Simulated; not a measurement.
# Mn2O4, r2SCAN +U: a self-consistent calculation at fixed positions

Program: an electronic-structure code (development build), plane waves with its own PAW datasets. The cell is a known structure type with other elements put in, at an estimated volume. It was generated, and needn't be a real material.

## Input

Lengths are in Å, energies in eV and positions fractional. Keys for the starting density, mixing and convergence are left out.

```yaml
crystal:
  lattice:
    - [4.42389642, 0.0, 0.0]
    - [0.0, 4.42389642, 0.0]
    - [0.0, 0.0, 2.90805573]
  atoms:
    - { symbol: Mn, position: [0.0, 0.0, 0.0], spin: -5.0 }
    - { symbol: Mn, position: [0.5, 0.5, 0.5], spin: -5.0 }
    - { symbol: O, position: [0.304, 0.304, 0.0] }
    - { symbol: O, position: [0.696, 0.696, 0.0] }
    - { symbol: O, position: [0.804, 0.196, 0.5] }
    - { symbol: O, position: [0.196, 0.804, 0.5] }
kpoints:
  mp_grid: { grid: [4, 4, 6], shift: [0.5, 0.5, 0.0] }
magnetization:
  spin_polarized: true
scf:
  occupations: { method: fermi_dirac, width: 0.0271 }
  lower_state_search: "off"
hamiltonian:
  pseudopotentials: { kind: paw }
  xc: r2scan
  hubbard:
    projectors: all-electron-ortho-atomic
    sites: [{ species: Mn, l: d, u_eff: 3.76 }]
basis:
  ecutwfc: 500
```

## Result

- Free energy: -10079.0581 eV per cell, -1679.8430 eV per atom (its zero depends on the PAW datasets)
- Valence electrons: 54
- Spin: collinear
- Total spin moment of the cell: about -6.0 μB

Electrons near each atom are the smooth valence density's integral over a sphere (radii in Å: Mn 1.40, O 0.95). The spheres may overlap, only waves up to 11 Å⁻¹ are summed, and the values aren't ionic charges. The spin moments are the program's own, from other spheres that don't overlap.

| Atom | Electrons | Spin moment, μB |
|---|---|---|
| Mn 1 | 15.64 | -2.82 |
| Mn 2 | 15.64 | -2.82 |
| O 3 | 5.77 | 0.11 |
| O 4 | 5.77 | 0.11 |
| O 5 | 5.77 | 0.11 |
| O 6 | 5.77 | 0.11 |

Long-wave Fourier components of the smooth valence density, as its integral over the cell times exp(-iG·r), in electrons:

| h k l | d, Å | Re | Im |
|---|---|---|---|
| 1 1 0 | 3.128 | 22.6 | 0.00 |
| 1 -1 0 | 3.128 | 22.6 | 0.00 |
| 0 1 1 | 2.430 | 12.5 | 0.00 |
| 0 1 -1 | 2.430 | 12.5 | 0.00 |
| 1 0 1 | 2.430 | 12.5 | 0.00 |
| 1 0 -1 | 2.430 | 12.5 | 0.00 |
| 0 2 0 | 2.212 | 5.69 | 0.00 |
| 2 0 0 | 2.212 | 5.69 | 0.00 |
| 1 1 1 | 2.130 | -11.8 | 0.00 |
| 1 1 -1 | 2.130 | -11.8 | 0.00 |
| 1 -1 1 | 2.130 | 11.8 | 0.00 |
| 1 -1 -1 | 2.130 | 11.8 | 0.00 |
| 1 2 0 | 1.978 | 7.12 | 0.00 |
| 1 -2 0 | 1.978 | -7.12 | 0.00 |

This state isn't known to be the ground state.
